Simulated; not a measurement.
# CrCl3Cs, PBE +U with spin-orbit coupling: a self-consistent calculation at fixed positions

Program: an electronic-structure code (development build), plane waves with its own PAW datasets. The cell is a known structure type with other elements put in, at an estimated volume. It was generated, and needn't be a real material.

## Input

Lengths are in Å, energies in eV and positions fractional. Keys for the starting density, mixing and convergence are left out.

```yaml
crystal:
  lattice:
    - [5.06109513, 0.0, 0.0]
    - [0.0, 5.06109513, 0.0]
    - [0.0, 0.0, 5.06109513]
  atoms:
    - { symbol: Cr, position: [0.0, 0.0, 0.0] }
    - { symbol: Cl, position: [0.5, 0.0, 0.0] }
    - { symbol: Cl, position: [0.0, 0.5, 0.0] }
    - { symbol: Cl, position: [0.0, 0.0, 0.5] }
    - { symbol: Cs, position: [0.5, 0.5, 0.5] }
kpoints:
  mp_grid: { grid: [4, 4, 4], shift: [0.0, 0.0, 0.0] }
magnetization:
  noncollinear: true
  spin_orbit: true
scf:
  occupations: { method: fermi_dirac, width: 0.039 }
hamiltonian:
  pseudopotentials: { kind: paw_fr }
  xc: pbe
  hubbard:
    projectors: all-electron-ortho-atomic
    sites: [{ species: Cr, l: d, u: 5.26, j: 0.31 }]
basis:
  ecutwfc: 420
```

## Result

- Free energy: -12293.9632 eV per cell, -2458.7926 eV per atom (its zero depends on the PAW datasets)
- Energy extrapolated to zero smearing: -12293.9632 eV per cell
- Valence electrons: 44
- k-points at the start of the run: 10
- Spin: spinor wavefunctions, with every site's spin moment under 0.01 μB

Electrons near each atom are the smooth valence density's integral over a sphere (radii in Å: Cr 1.40, Cl 1.28, Cs 1.40). The spheres may overlap, only waves up to 11 Å⁻¹ are summed, and the values aren't ionic charges.

| Atom | Electrons |
|---|---|
| Cr 1 | 12.82 |
| Cl 2 | 6.26 |
| Cl 3 | 6.26 |
| Cl 4 | 6.26 |
| Cs 5 | 6.70 |

Eigenvalues of the Hubbard occupation matrices (spin and orbital together):

- Cr 1 3d: 0.05 0.05 0.13 0.13 0.13 0.13 0.99 0.99 0.99 0.99

Long-wave Fourier components of the smooth valence density, as its integral over the cell times exp(-iG·r), in electrons:

| h k l | d, Å | Re | Im |
|---|---|---|---|
| 0 0 1 | 5.061 | 11.4 | 0.00 |
| 0 1 0 | 5.061 | 11.4 | 0.00 |
| 1 0 0 | 5.061 | 11.4 | 0.00 |
| 0 1 1 | 3.579 | 9.86 | 0.00 |
| 0 1 -1 | 3.579 | 9.86 | 0.00 |
| 1 0 1 | 3.579 | 9.86 | 0.00 |
| 1 0 -1 | 3.579 | 9.86 | 0.00 |
| 1 1 0 | 3.579 | 9.86 | 0.00 |
| 1 -1 0 | 3.579 | 9.86 | 0.00 |
| 1 1 1 | 2.922 | -3.90 | 0.00 |
| 1 1 -1 | 2.922 | -3.90 | 0.00 |
| 1 -1 1 | 2.922 | -3.90 | 0.00 |
| 1 -1 -1 | 2.922 | -3.90 | 0.00 |
| 0 0 2 | 2.530 | 18.0 | 0.00 |

A later search on this cell and these settings reached a lower state, so the state above isn't the ground state.
